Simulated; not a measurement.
# Sr2RuO4, r2SCAN: a self-consistent calculation at fixed positions

Program: an electronic-structure code (development build), plane waves with its own PAW datasets. The cell matches entry 2001493 of the Crystallography Open Database, at 1.037 times its volume per atom.

## Input

Lengths are in Å, energies in eV and positions fractional. Keys for the starting density, mixing and convergence are left out.

```yaml
crystal:
  lattice:
    - [-1.95371653, 1.95371653, 6.44220856]
    - [1.95371653, -1.95371653, 6.44220856]
    - [1.95371653, 1.95371653, -6.44220856]
  atoms:
    - { symbol: Sr, position: [0.14684, 0.14684, 0.0] }
    - { symbol: Sr, position: [0.85316, 0.85316, 0.0] }
    - { symbol: Ru, position: [0.5, 0.5, 0.0] }
    - { symbol: O, position: [0.5, 0.0, 0.5] }
    - { symbol: O, position: [0.0, 0.5, 0.5] }
    - { symbol: O, position: [0.3381, 0.3381, 0.0] }
    - { symbol: O, position: [0.6619, 0.6619, 0.0] }
kpoints:
  mp_grid: { grid: [5, 5, 6], shift: [0.0, 0.0, 0.5] }
magnetization:
  spin_polarized: true
scf:
  occupations: { method: fermi_dirac, width: 0.0464 }
hamiltonian:
  pseudopotentials: { kind: paw }
  xc: r2scan
basis:
  ecutwfc: 500
```

## Result

- Free energy: -15281.3251 eV per cell, -2183.0464 eV per atom (its zero depends on the PAW datasets)
- Energy extrapolated to zero smearing: -15281.3195 eV per cell
- Valence electrons: 60
- k-points at the start of the run: 45
- Spin: collinear
- Total spin moment of the cell: about 2.0 μB

Electrons near each atom are the smooth valence density's integral over a sphere (radii in Å: Sr 1.40, Ru 1.40, O 0.95). The spheres may overlap, only waves up to 11 Å⁻¹ are summed, and the values aren't ionic charges. The spin moments are the program's own, from other spheres that don't overlap.

| Atom | Electrons | Spin moment, μB |
|---|---|---|
| Sr 1 | 8.05 | 0.00 |
| Sr 2 | 8.05 | 0.00 |
| Ru 3 | 15.70 | 1.10 |
| O 4 | 5.79 | 0.21 |
| O 5 | 5.79 | 0.21 |
| O 6 | 5.65 | 0.03 |
| O 7 | 5.65 | 0.03 |

Long-wave Fourier components of the smooth valence density, as its integral over the cell times exp(-iG·r), in electrons:

| h k l | d, Å | Re | Im |
|---|---|---|---|
| 1 1 -1 | 6.442 | 15.9 | 0.00 |
| 0 1 0 | 3.739 | -9.48 | 0.00 |
| 0 1 -1 | 3.739 | -9.48 | 0.00 |
| 1 0 0 | 3.739 | -9.48 | 0.00 |
| 1 0 -1 | 3.739 | -9.48 | 0.00 |
| 2 2 -2 | 3.221 | 5.04 | 0.00 |
| 1 2 -2 | 2.890 | -8.50 | 0.00 |
| 1 2 -1 | 2.890 | -8.50 | 0.00 |
| 2 1 -1 | 2.890 | -8.50 | 0.00 |
| 2 1 -2 | 2.890 | -8.50 | 0.00 |
| 0 0 1 | 2.763 | 17.2 | 0.00 |
| 1 -1 0 | 2.763 | 17.2 | 0.00 |
| 1 1 0 | 2.539 | -5.58 | 0.00 |
| 0 2 -1 | 2.539 | -5.58 | 0.00 |

This state isn't known to be the ground state.
